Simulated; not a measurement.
# P6Ti8, r2SCAN: a self-consistent calculation at fixed positions

Program: an electronic-structure code (development build), plane waves with its own PAW datasets. The cell is strained, with displaced atoms. It was generated, and needn't be a real material.

## Input

Lengths are in Å, energies in eV and positions fractional. Keys for the starting density, mixing and convergence are left out.

```yaml
crystal:
  lattice:
    - [-3.716745, 3.793522, 3.891491]
    - [3.69517, -3.686998, 3.763391]
    - [3.790932, 3.761185, -3.784966]
  atoms:
    - { symbol: P, position: [0.248904, 0.653358, 0.37159] }
    - { symbol: P, position: [0.385423, 0.25154, 0.64098] }
    - { symbol: P, position: [0.747701, 0.843482, 0.143791] }
    - { symbol: P, position: [0.123382, 0.728008, 0.868785] }
    - { symbol: P, position: [0.60914, 0.384404, 0.25797] }
    - { symbol: P, position: [0.860362, 0.155281, 0.736427] }
    - { symbol: Ti, position: [0.143337, 0.1363, 0.130825] }
    - { symbol: Ti, position: [0.820571, 0.482045, 0.966192] }
    - { symbol: Ti, position: [0.484421, 0.039951, 0.352893] }
    - { symbol: Ti, position: [0.982912, 0.831995, 0.498025] }
    - { symbol: Ti, position: [0.357658, 0.49228, 0.994191] }
    - { symbol: Ti, position: [0.683817, 0.65223, 0.701643] }
    - { symbol: Ti, position: [0.011134, 0.356941, 0.494121] }
    - { symbol: Ti, position: [0.468716, 0.939113, 0.793435] }
kpoints:
  mp_grid: { grid: [4, 4, 4], shift: [0.5, 0.0, 0.0] }
magnetization:
  spin_polarized: false
scf:
  occupations: { method: gaussian, width: 0.0462 }
  lower_state_search: "off"
hamiltonian:
  pseudopotentials: { kind: paw }
  xc: r2scan
basis:
  ecutwfc: 500
```

## Result

- Free energy: -24604.1772 eV per cell, -1757.4412 eV per atom (its zero depends on the PAW datasets)
- Energy extrapolated to zero smearing: -24604.1715 eV per cell
- Valence electrons: 126
- k-points at the start of the run: 32
- Spin: not polarised

Electrons near each atom are the smooth valence density's integral over a sphere (radii in Å: P 1.39, Ti 1.40). The spheres may overlap, only waves up to 11 Å⁻¹ are summed, and the values aren't ionic charges.

| Atom | Electrons |
|---|---|
| P 1 | 4.83 |
| P 2 | 4.99 |
| P 3 | 4.90 |
| P 4 | 4.93 |
| P 5 | 4.83 |
| P 6 | 4.84 |
| Ti 7 | 10.91 |
| Ti 8 | 11.32 |
| Ti 9 | 11.16 |
| Ti 10 | 11.04 |
| Ti 11 | 11.13 |
| Ti 12 | 11.17 |
| Ti 13 | 10.94 |
| Ti 14 | 11.03 |

Long-wave Fourier components of the smooth valence density, as its integral over the cell times exp(-iG·r), in electrons:

| h k l | d, Å | Re | Im |
|---|---|---|---|
| 1 0 0 | 5.452 | -0.34 | 0.17 |
| 0 0 1 | 5.370 | -0.33 | 5.92 |
| 1 0 -1 | 5.367 | 1.81 | 1.67 |
| 0 1 0 | 5.335 | -2.82 | 1.72 |
| 0 1 -1 | 5.301 | 0.30 | 4.54 |
| 1 -1 0 | 5.264 | 1.21 | -5.85 |
| 1 1 -1 | 3.826 | -0.26 | -4.81 |
| 1 -1 1 | 3.776 | 6.26 | -0.49 |
| 1 -1 -1 | 3.743 | 8.70 | 3.61 |
| 1 1 0 | 3.139 | -15.5 | -11.5 |
| 1 0 1 | 3.132 | -17.5 | -7.84 |
| 2 0 -1 | 3.131 | -16.2 | 8.34 |
| 0 1 1 | 3.100 | -21.9 | -9.43 |
| 2 -1 0 | 3.096 | 18.8 | -2.08 |

This state isn't known to be the ground state.
